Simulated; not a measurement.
# Al2, r2SCAN: a self-consistent calculation at fixed positions

Program: an electronic-structure code (development build), plane waves with its own PAW datasets. The system is an isolated atom, molecule or cluster in a periodic box.

## Input

Lengths are in Å, energies in eV and positions fractional. Keys for the starting density, mixing and convergence are left out.

```yaml
crystal:
  lattice:
    - [11.706509, 0.0, 0.0]
    - [0.0, 12.538743, 0.0]
    - [0.0, 0.0, 13.183957]
  atoms:
    - { symbol: Al, position: [0.680489, 0.957188, 0.287488] }
    - { symbol: Al, position: [0.869762, 0.071625, 0.380389] }
kpoints:
  mp_grid: { grid: [1, 1, 1], shift: [0.0, 0.0, 0.0] }
magnetization:
  spin_polarized: false
scf:
  occupations: { method: fermi_dirac }
  lower_state_search: "off"
hamiltonian:
  pseudopotentials: { kind: paw }
  xc: r2scan
basis:
  ecutwfc: 500
```

## Result

- Free energy: -1074.7768 eV per cell, -537.3884 eV per atom (its zero depends on the PAW datasets)
- Energy extrapolated to zero smearing: -1074.5991 eV per cell
- Valence electrons: 6
- k-points at the start of the run: 1
- Spin: not polarised

Electrons near each atom are the smooth valence density's integral over a sphere (radii in Å: Al 1.40). The spheres may overlap, only waves up to 11 Å⁻¹ are summed, and the values aren't ionic charges.

| Atom | Electrons |
|---|---|
| Al 1 | 1.58 |
| Al 2 | 1.58 |

Long-wave Fourier components of the smooth valence density, as its integral over the cell times exp(-iG·r), in electrons:

| h k l | d, Å | Re | Im |
|---|---|---|---|
| 0 0 1 | 13.184 | -2.63 | -4.51 |
| 0 1 0 | 12.539 | 5.02 | -0.46 |
| 1 0 0 | 11.707 | 0.68 | 4.29 |
| 0 1 1 | 9.086 | -2.23 | -3.14 |
| 0 1 -1 | 9.086 | -2.09 | 4.47 |
| 1 0 1 | 8.754 | 2.29 | -1.88 |
| 1 0 -1 | 8.754 | -4.32 | -1.67 |
| 1 1 0 | 8.557 | 0.66 | 2.59 |
| 1 -1 0 | 8.557 | 0.32 | 4.68 |
| 1 1 1 | 7.178 | 0.92 | -0.91 |
| 1 1 -1 | 7.178 | -3.28 | -0.94 |
| 1 -1 1 | 7.178 | 3.12 | -2.11 |
| 1 -1 -1 | 7.178 | -3.95 | -1.96 |
| 0 0 2 | 6.592 | -1.69 | 2.98 |

This state isn't known to be the ground state.
